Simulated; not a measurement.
# S4Sn2Zn10, a composed functional: a self-consistent calculation at fixed positions

Program: an electronic-structure code (development build), plane waves with its own PAW datasets. The cell is a known structure type with other elements put in, at an estimated volume. It was generated, and needn't be a real material.

## Input

Lengths are in Å, energies in eV and positions fractional. Keys for the starting density, mixing and convergence are left out.

```yaml
crystal:
  lattice:
    - [4.291203, 0.0, 0.0]
    - [2.145602, -7.924727, 0.0]
    - [0.0, 0.0, -8.672523]
  atoms:
    - { symbol: S, position: [0.79454, 0.41092, 0.75] }
    - { symbol: S, position: [0.20546, 0.58908, 0.25] }
    - { symbol: S, position: [0.0, 0.0, 0.0] }
    - { symbol: S, position: [0.0, 0.0, 0.5] }
    - { symbol: Sn, position: [0.44396, 0.11208, 0.75] }
    - { symbol: Sn, position: [0.55604, 0.88792, 0.25] }
    - { symbol: Zn, position: [0.18546, 0.62908, 0.8919] }
    - { symbol: Zn, position: [0.81454, 0.37092, 0.3919] }
    - { symbol: Zn, position: [0.81454, 0.37092, 0.1081] }
    - { symbol: Zn, position: [0.18546, 0.62908, 0.6081] }
    - { symbol: Zn, position: [0.34409, 0.31182, 0.98378] }
    - { symbol: Zn, position: [0.65591, 0.68818, 0.48378] }
    - { symbol: Zn, position: [0.65591, 0.68818, 0.01622] }
    - { symbol: Zn, position: [0.34409, 0.31182, 0.51622] }
    - { symbol: Zn, position: [0.60342, 0.79316, 0.75] }
    - { symbol: Zn, position: [0.39658, 0.20684, 0.25] }
kpoints:
  mp_grid: { grid: [4, 3, 2], shift: [0.5, 0.5, 0.0] }
magnetization:
  spin_polarized: false
scf:
  occupations: { method: fermi_dirac }
  lower_state_search: "off"
hamiltonian:
  pseudopotentials: { kind: paw }
  xc: { exchange: r2scan, correlation: pbe }
basis:
  ecutwfc: 500
```

## Result

- Free energy: -48945.3625 eV per cell, -3059.0852 eV per atom (its zero depends on the PAW datasets)
- Energy extrapolated to zero smearing: -48945.2532 eV per cell
- Valence electrons: 172
- k-points at the start of the run: 12
- Spin: not polarised

Electrons near each atom are the smooth valence density's integral over a sphere (radii in Å: S 1.32, Sn 1.40, Zn 1.40). The spheres may overlap, only waves up to 11 Å⁻¹ are summed, and the values aren't ionic charges.

| Atom | Electrons |
|---|---|
| S 1 | 5.16 |
| S 2 | 5.16 |
| S 3 | 5.10 |
| S 4 | 5.10 |
| Sn 5 | 12.15 |
| Sn 6 | 12.15 |
| Zn 7 | 11.25 |
| Zn 8 | 11.25 |
| Zn 9 | 11.25 |
| Zn 10 | 11.25 |
| Zn 11 | 11.37 |
| Zn 12 | 11.37 |
| Zn 13 | 11.37 |
| Zn 14 | 11.37 |
| Zn 15 | 11.31 |
| Zn 16 | 11.31 |

Long-wave Fourier components of the smooth valence density, as its integral over the cell times exp(-iG·r), in electrons:

| h k l | d, Å | Re | Im |
|---|---|---|---|
| 0 1 0 | 7.925 | -21.0 | 0.00 |
| 0 1 1 | 5.850 | -15.8 | 0.00 |
| 0 1 -1 | 5.850 | 15.8 | 0.00 |
| 0 0 2 | 4.336 | 6.58 | 0.00 |
| 1 0 0 | 4.142 | -30.7 | 0.00 |
| 1 1 0 | 4.142 | -30.7 | 0.00 |
| 0 2 0 | 3.962 | -31.7 | 0.00 |
| 0 1 2 | 3.804 | -25.7 | 0.00 |
| 0 1 -2 | 3.804 | -25.7 | 0.00 |
| 1 0 1 | 3.738 | 13.1 | 0.00 |
| 1 0 -1 | 3.738 | -13.1 | 0.00 |
| 1 1 1 | 3.738 | -13.1 | 0.00 |
| 1 1 -1 | 3.738 | 13.1 | 0.00 |
| 0 2 1 | 3.604 | 23.1 | 0.00 |

This state isn't known to be the ground state.
